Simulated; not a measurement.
# C2Se4, PBE: a self-consistent calculation at fixed positions

Program: an electronic-structure code (development build), plane waves with its own PAW datasets. The cell is a known structure type with other elements put in, at an estimated volume. It was generated, and needn't be a real material.

## Input

Lengths are in Å, energies in eV and positions fractional. Keys for the starting density, mixing and convergence are left out.

```yaml
crystal:
  lattice:
    - [3.117754, 2.795868, 0.0]
    - [3.117754, -2.795868, 0.0]
    - [0.0, 0.0, -8.62757]
  atoms:
    - { symbol: C, position: [0.0, 0.0, 0.0] }
    - { symbol: C, position: [0.5, 0.5, 0.5] }
    - { symbol: Se, position: [0.2237, 0.7763, 0.8732] }
    - { symbol: Se, position: [0.2763, 0.7237, 0.3732] }
    - { symbol: Se, position: [0.7763, 0.2237, 0.1268] }
    - { symbol: Se, position: [0.7237, 0.2763, 0.6268] }
kpoints:
  mp_grid: { grid: [4, 4, 2], shift: [0.5, 0.5, 0.0] }
magnetization:
  spin_polarized: false
scf:
  occupations: { method: fermi_dirac }
  lower_state_search: "off"
hamiltonian:
  pseudopotentials: { kind: paw }
  xc: pbe
basis:
  ecutwfc: 420
```

## Result

- Free energy: -22373.7136 eV per cell, -3728.9523 eV per atom (its zero depends on the PAW datasets)
- Energy extrapolated to zero smearing: -22373.7136 eV per cell
- Valence electrons: 72
- k-points at the start of the run: 12
- Spin: not polarised

Electrons near each atom are the smooth valence density's integral over a sphere (radii in Å: C 1.06, Se 1.40). The spheres may overlap, only waves up to 11 Å⁻¹ are summed, and the values aren't ionic charges.

| Atom | Electrons |
|---|---|
| C 1 | 4.22 |
| C 2 | 4.22 |
| Se 3 | 15.40 |
| Se 4 | 15.40 |
| Se 5 | 15.40 |
| Se 6 | 15.40 |

Long-wave Fourier components of the smooth valence density, as its integral over the cell times exp(-iG·r), in electrons:

| h k l | d, Å | Re | Im |
|---|---|---|---|
| 0 0 2 | 4.314 | 4.99 | 0.00 |
| 0 1 1 | 3.749 | 11.2 | 0.00 |
| 0 1 -1 | 3.749 | 11.2 | 0.00 |
| 1 0 1 | 3.749 | 11.2 | 0.00 |
| 1 0 -1 | 3.749 | 11.2 | 0.00 |
| 1 1 0 | 3.118 | 48.9 | 0.00 |
| 0 1 2 | 2.996 | -42.7 | 0.00 |
| 0 1 -2 | 2.996 | 42.7 | 0.00 |
| 1 0 2 | 2.996 | 42.7 | 0.00 |
| 1 0 -2 | 2.996 | -42.7 | 0.00 |
| 1 -1 0 | 2.796 | -35.0 | 0.00 |
| 1 -1 1 | 2.660 | 9.51 | 0.00 |
| 1 -1 -1 | 2.660 | -9.51 | 0.00 |
| 1 1 2 | 2.527 | 2.91 | 0.00 |

This state isn't known to be the ground state.
